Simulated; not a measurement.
# Tb2O4, PBE +U: a self-consistent calculation at fixed positions

Program: an electronic-structure code (development build), plane waves with its own PAW datasets. The cell is a known structure type with other elements put in, at an estimated volume. It was generated, and needn't be a real material.

## Input

Lengths are in Å, energies in eV and positions fractional. Keys for the starting density, mixing and convergence are left out.

```yaml
crystal:
  lattice:
    - [2.60916926, 2.60916926, 0.0]
    - [-2.60916926, 2.60916926, 0.0]
    - [0.0, 0.0, 5.21833852]
  atoms:
    - { symbol: Tb, position: [0.0, 0.0, 0.0], spin: 7.0 }
    - { symbol: Tb, position: [0.5, 0.5, 0.5], spin: -7.0 }
    - { symbol: O, position: [0.5, 0.0, 0.25] }
    - { symbol: O, position: [0.0, 0.5, 0.75] }
    - { symbol: O, position: [0.5, 0.0, 0.75] }
    - { symbol: O, position: [0.0, 0.5, 0.25] }
kpoints:
  mp_grid: { grid: [5, 5, 4], shift: [0.0, 0.0, 0.5] }
magnetization:
  spin_polarized: true
scf:
  occupations: { method: fermi_dirac, width: 0.0755 }
hamiltonian:
  pseudopotentials: { kind: paw }
  xc: pbe
  hubbard:
    projectors: all-electron-ortho-atomic
    sites: [{ species: Tb, l: f, u_eff: 4.45 }]
basis:
  ecutwfc: 420
```

## Result

- Free energy: -22162.6773 eV per cell, -3693.7795 eV per atom (its zero depends on the PAW datasets)
- Energy extrapolated to zero smearing: -22162.6695 eV per cell
- Valence electrons: 62
- k-points at the start of the run: 12
- Spin: collinear
- Total spin moment of the cell: about 0.0 μB

Electrons near each atom are the smooth valence density's integral over a sphere (radii in Å: Tb 1.40, O 0.95). The spheres may overlap, only waves up to 11 Å⁻¹ are summed, and the values aren't ionic charges. The spin moments are the program's own, from other spheres that don't overlap.

| Atom | Electrons | Spin moment, μB |
|---|---|---|
| Tb 1 | 16.91 | 6.38 |
| Tb 2 | 16.91 | -6.38 |
| O 3 | 5.74 | 0.00 |
| O 4 | 5.74 | 0.00 |
| O 5 | 5.74 | 0.00 |
| O 6 | 5.74 | 0.00 |

Long-wave Fourier components of the smooth valence density, as its integral over the cell times exp(-iG·r), in electrons:

| h k l | d, Å | Re | Im |
|---|---|---|---|
| 1 0 1 | 3.013 | 22.9 | 0.00 |
| 1 0 -1 | 3.013 | 22.9 | 0.00 |
| 0 1 1 | 3.013 | 22.9 | 0.00 |
| 0 1 -1 | 3.013 | 22.9 | 0.00 |
| 0 0 2 | 2.609 | 3.74 | 0.00 |
| 1 1 0 | 2.609 | 3.75 | 0.00 |
| 1 -1 0 | 2.609 | 3.75 | 0.00 |
| 0 2 0 | 1.845 | 24.0 | 0.00 |
| 1 1 2 | 1.845 | 24.0 | 0.00 |
| 1 1 -2 | 1.845 | 24.0 | 0.00 |
| 1 -1 2 | 1.845 | 24.0 | 0.00 |
| 1 -1 -2 | 1.845 | 24.0 | 0.00 |
| 2 0 0 | 1.845 | 24.0 | 0.00 |
| 0 1 3 | 1.573 | 9.89 | 0.00 |

This state isn't known to be the ground state. An open f shell has many self-consistent states, and a run often ends in a higher one.
